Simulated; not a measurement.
# Ir7, r2SCAN: a self-consistent calculation at fixed positions

Program: an electronic-structure code (development build), plane waves with its own PAW datasets. The system is an isolated atom, molecule or cluster in a periodic box.

## Input

Lengths are in Å, energies in eV and positions fractional. Keys for the starting density, mixing and convergence are left out.

```yaml
crystal:
  lattice:
    - [10.697176, 0.0, 0.0]
    - [0.0, 10.697176, 0.0]
    - [0.0, 0.0, 10.697176]
  atoms:
    - { symbol: Ir, position: [0.5, 0.329289287, 0.329289287] }
    - { symbol: Ir, position: [0.670710713, 0.5, 0.329289287] }
    - { symbol: Ir, position: [0.670710713, 0.329289287, 0.5] }
    - { symbol: Ir, position: [0.5, 0.670710713, 0.670710713] }
    - { symbol: Ir, position: [0.5, 0.5, 0.5] }
    - { symbol: Ir, position: [0.329289287, 0.5, 0.670710713] }
    - { symbol: Ir, position: [0.329289287, 0.670710713, 0.5] }
kpoints:
  mp_grid: { grid: [1, 1, 1], shift: [0.0, 0.0, 0.0] }
magnetization:
  spin_polarized: false
scf:
  occupations: { method: gaussian, width: 0.0239 }
  lower_state_search: "off"
hamiltonian:
  pseudopotentials: { kind: paw }
  xc: r2scan
basis:
  ecutwfc: 500
```

## Result

- Free energy: -83613.0042 eV per cell, -11944.7149 eV per atom (its zero depends on the PAW datasets)
- Energy extrapolated to zero smearing: -83612.9844 eV per cell
- Valence electrons: 119
- k-points at the start of the run: 1
- Spin: not polarised

Electrons near each atom are the smooth valence density's integral over a sphere (radii in Å: Ir 1.40). The spheres may overlap, only waves up to 11 Å⁻¹ are summed, and the values aren't ionic charges.

| Atom | Electrons |
|---|---|
| Ir 1 | 15.72 |
| Ir 2 | 15.72 |
| Ir 3 | 15.72 |
| Ir 4 | 15.72 |
| Ir 5 | 15.90 |
| Ir 6 | 15.72 |
| Ir 7 | 15.72 |

Long-wave Fourier components of the smooth valence density, as its integral over the cell times exp(-iG·r), in electrons:

| h k l | d, Å | Re | Im |
|---|---|---|---|
| 0 0 1 | 10.697 | -79.9 | 0.00 |
| 0 1 0 | 10.697 | -79.9 | 0.00 |
| 1 0 0 | 10.697 | -79.9 | 0.00 |
| 0 1 1 | 7.564 | 28.3 | 0.00 |
| 0 1 -1 | 7.564 | 76.6 | 0.00 |
| 1 0 1 | 7.564 | 76.6 | 0.00 |
| 1 0 -1 | 7.564 | 28.3 | 0.00 |
| 1 1 0 | 7.564 | 76.6 | 0.00 |
| 1 -1 0 | 7.564 | 28.3 | 0.00 |
| 1 1 1 | 6.176 | -58.0 | 0.00 |
| 1 1 -1 | 6.176 | -58.0 | 0.00 |
| 1 -1 1 | 6.176 | -58.0 | 0.00 |
| 1 -1 -1 | 6.176 | 32.9 | 0.00 |
| 0 0 2 | 5.349 | 12.2 | 0.00 |

This state isn't known to be the ground state.
